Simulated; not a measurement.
# Te4Ca2I4, LDA: a self-consistent calculation at fixed positions

Program: an electronic-structure code (development build), plane waves with its own PAW datasets. The cell is a known structure type with other elements put in, then strained and with its atoms displaced. It was generated, and needn't be a real material.

## Input

Lengths are in Å, energies in eV and positions fractional. Keys for the starting density, mixing and convergence are left out.

```yaml
crystal:
  lattice:
    - [7.327711, 0.038597, 0.045435]
    - [3.627652, -6.818136, 0.01554]
    - [2.644978, 0.006947, -6.928461]
  atoms:
    - { symbol: Te, position: [0.122858, 0.007733, 0.653201] }
    - { symbol: Te, position: [0.861852, 0.0063, 0.346856] }
    - { symbol: Ca, position: [0.13862, 0.723443, 0.998637] }
    - { symbol: Ca, position: [0.853968, 0.287447, 0.992468] }
    - { symbol: Te, position: [0.652976, 0.007781, 0.107436] }
    - { symbol: Te, position: [0.335358, 0.003348, 0.871068] }
    - { symbol: I, position: [0.443447, 0.571161, 0.246567] }
    - { symbol: I, position: [0.963017, 0.594592, 0.735228] }
    - { symbol: I, position: [0.552572, 0.416098, 0.748019] }
    - { symbol: I, position: [0.014547, 0.41947, 0.256088] }
kpoints:
  mp_grid: { grid: [3, 3, 3], shift: [0.5, 0.5, 0.5] }
magnetization:
  spin_polarized: false
scf:
  occupations: { method: fermi_dirac }
  lower_state_search: "off"
hamiltonian:
  pseudopotentials: { kind: paw }
  xc: lda
basis:
  ecutwfc: 420
```

## Result

- Free energy: -60283.3573 eV per cell, -6028.3357 eV per atom (its zero depends on the PAW datasets)
- Energy extrapolated to zero smearing: -60283.2047 eV per cell
- Valence electrons: 152
- k-points at the start of the run: 14
- Spin: not polarised

Electrons near each atom are the smooth valence density's integral over a sphere (radii in Å: Te 1.40, Ca 1.40, I 1.40). The spheres may overlap, only waves up to 11 Å⁻¹ are summed, and the values aren't ionic charges.

| Atom | Electrons |
|---|---|
| Te 1 | 14.09 |
| Te 2 | 14.03 |
| Ca 3 | 8.59 |
| Ca 4 | 8.62 |
| Te 5 | 14.04 |
| Te 6 | 14.10 |
| I 7 | 15.09 |
| I 8 | 15.07 |
| I 9 | 15.08 |
| I 10 | 15.07 |

Long-wave Fourier components of the smooth valence density, as its integral over the cell times exp(-iG·r), in electrons:

| h k l | d, Å | Re | Im |
|---|---|---|---|
| 0 0 1 | 6.945 | 20.1 | 1.82 |
| 0 1 0 | 6.837 | 0.28 | -2.04 |
| 1 0 0 | 6.159 | 15.5 | 2.31 |
| 1 1 0 | 6.107 | 16.6 | 0.74 |
| 1 0 1 | 5.554 | 3.77 | 0.34 |
| 1 1 1 | 5.523 | 8.09 | -0.25 |
| 0 1 1 | 4.877 | 1.29 | 2.18 |
| 0 1 -1 | 4.867 | 3.82 | -2.53 |
| 1 0 -1 | 4.023 | -25.4 | -0.39 |
| 1 1 -1 | 4.006 | -21.6 | 1.13 |
| 1 -1 0 | 3.815 | -10.7 | -2.70 |
| 1 2 0 | 3.778 | -13.2 | -1.74 |
| 1 -1 1 | 3.656 | 30.1 | 2.04 |
| 1 2 1 | 3.629 | 29.4 | 1.81 |

This state isn't known to be the ground state.
